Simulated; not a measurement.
# Ti2Cu4I6, a composed functional: a self-consistent calculation at fixed positions

Program: an electronic-structure code (development build), plane waves with its own PAW datasets. The cell is a known structure type with other elements put in, then strained and with its atoms displaced. It was generated, and needn't be a real material.

## Input

Lengths are in Å, energies in eV and positions fractional. Keys for the starting density, mixing and convergence are left out.

```yaml
crystal:
  lattice:
    - [-0.025218, 4.158958, -0.030911]
    - [10.481684, -2.142306, 0.060309]
    - [0.733058, 0.050237, -7.50315]
  atoms:
    - { symbol: Ti, position: [0.379572, 0.698374, 0.099131] }
    - { symbol: Ti, position: [0.594182, 0.264147, 0.955089] }
    - { symbol: Cu, position: [0.2385, 0.575712, 0.43576] }
    - { symbol: Cu, position: [0.735019, 0.421628, 0.585024] }
    - { symbol: I, position: [0.282029, 0.504442, 0.771576] }
    - { symbol: I, position: [0.808455, 0.526261, 0.240183] }
    - { symbol: Cu, position: [0.036842, 0.072012, 0.838401] }
    - { symbol: Cu, position: [0.971198, 0.899933, 0.19781] }
    - { symbol: I, position: [0.449883, 0.843519, 0.369716] }
    - { symbol: I, position: [0.562225, 0.163297, 0.591775] }
    - { symbol: I, position: [0.100223, 0.191061, 0.201544] }
    - { symbol: I, position: [0.913938, 0.853104, 0.795122] }
kpoints:
  mp_grid: { grid: [5, 2, 3], shift: [0.0, 0.5, 0.0] }
magnetization:
  spin_polarized: false
scf:
  occupations: { method: fermi_dirac }
  lower_state_search: "off"
hamiltonian:
  pseudopotentials: { kind: paw }
  xc: { exchange: pbe, correlation: none }
basis:
  ecutwfc: 420
```

## Result

- Free energy: -75903.6812 eV per cell, -6325.3068 eV per atom (its zero depends on the PAW datasets)
- Energy extrapolated to zero smearing: -75903.4654 eV per cell
- Valence electrons: 202
- k-points at the start of the run: 15
- Spin: not polarised

Electrons near each atom are the smooth valence density's integral over a sphere (radii in Å: Ti 1.40, Cu 1.40, I 1.40). The spheres may overlap, only waves up to 11 Å⁻¹ are summed, and the values aren't ionic charges.

| Atom | Electrons |
|---|---|
| Ti 1 | 10.73 |
| Ti 2 | 10.61 |
| Cu 3 | 18.71 |
| Cu 4 | 18.43 |
| I 5 | 15.13 |
| I 6 | 15.21 |
| Cu 7 | 18.48 |
| Cu 8 | 18.44 |
| I 9 | 15.24 |
| I 10 | 15.11 |
| I 11 | 15.13 |
| I 12 | 15.16 |

Long-wave Fourier components of the smooth valence density, as its integral over the cell times exp(-iG·r), in electrons:

| h k l | d, Å | Re | Im |
|---|---|---|---|
| 0 1 0 | 10.423 | -4.83 | 2.50 |
| 0 0 1 | 7.506 | -9.11 | -5.78 |
| 0 1 1 | 6.379 | 52.5 | 0.23 |
| 0 1 -1 | 5.838 | 0.74 | -2.81 |
| 0 2 0 | 5.212 | 18.9 | -1.91 |
| 0 2 1 | 4.481 | -16.2 | 11.1 |
| 0 2 -1 | 4.106 | -18.1 | -15.1 |
| 1 -1 0 | 4.089 | 9.74 | -1.77 |
| 1 0 0 | 4.068 | 17.1 | -2.65 |
| 0 0 2 | 3.753 | -30.4 | 0.82 |
| 0 1 2 | 3.641 | -36.7 | -3.62 |
| 1 0 1 | 3.626 | 15.6 | -7.64 |
| 1 -1 -1 | 3.596 | 32.6 | -6.27 |
| 1 -2 0 | 3.590 | 62.3 | -4.44 |

This state isn't known to be the ground state.
